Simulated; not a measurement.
# SeC, PBE: a self-consistent calculation at fixed positions

Program: an electronic-structure code (development build), plane waves with its own PAW datasets. The system is an isolated atom, molecule or cluster in a periodic box.

## Input

Lengths are in Å, energies in eV and positions fractional. Keys for the starting density, mixing and convergence are left out.

```yaml
crystal:
  lattice:
    - [10.849632, 0.0, 0.0]
    - [0.0, 10.733398, 0.0]
    - [0.0, 0.0, 8.991452]
  atoms:
    - { symbol: Se, position: [0.437257088, 0.55147705, 0.498275167], spin: 2.0 }
    - { symbol: C, position: [0.562742912, 0.44852295, 0.501724833] }
kpoints:
  mp_grid: { grid: [1, 1, 1], shift: [0.0, 0.0, 0.0] }
magnetization:
  spin_polarized: true
scf:
  occupations: { method: gaussian, width: 0.0722 }
hamiltonian:
  pseudopotentials: { kind: paw }
  xc: pbe
basis:
  ecutwfc: 420
```

## Result

- Free energy: -5716.0988 eV per cell, -2858.0494 eV per atom (its zero depends on the PAW datasets)
- Energy extrapolated to zero smearing: -5716.0988 eV per cell
- Valence electrons: 20
- k-points at the start of the run: 1
- Spin: collinear, with every site's spin moment under 0.01 μB

Electrons near each atom are the smooth valence density's integral over a sphere (radii in Å: Se 1.40, C 1.06). The spheres may overlap, only waves up to 11 Å⁻¹ are summed, and the values aren't ionic charges.

| Atom | Electrons |
|---|---|
| Se 1 | 15.16 |
| C 2 | 3.40 |

Long-wave Fourier components of the smooth valence density, as its integral over the cell times exp(-iG·r), in electrons:

| h k l | d, Å | Re | Im |
|---|---|---|---|
| 1 0 0 | 10.850 | -17.8 | -4.31 |
| 0 1 0 | 10.733 | -18.2 | 3.56 |
| 0 0 1 | 8.992 | -18.9 | -0.12 |
| 1 1 0 | 7.630 | 18.5 | 0.77 |
| 1 -1 0 | 7.630 | 13.9 | 7.21 |
| 1 0 1 | 6.923 | 16.7 | 4.25 |
| 1 0 -1 | 6.923 | 16.9 | 4.03 |
| 0 1 1 | 6.893 | 17.3 | -3.31 |
| 0 1 -1 | 6.893 | 17.2 | -3.53 |
| 1 1 1 | 5.818 | -17.5 | -0.85 |
| 1 1 -1 | 5.818 | -17.5 | -0.63 |
| 1 -1 1 | 5.818 | -13.1 | -7.02 |
| 1 -1 -1 | 5.818 | -13.3 | -6.85 |
| 2 0 0 | 5.425 | 12.1 | 7.39 |

This state isn't known to be the ground state.
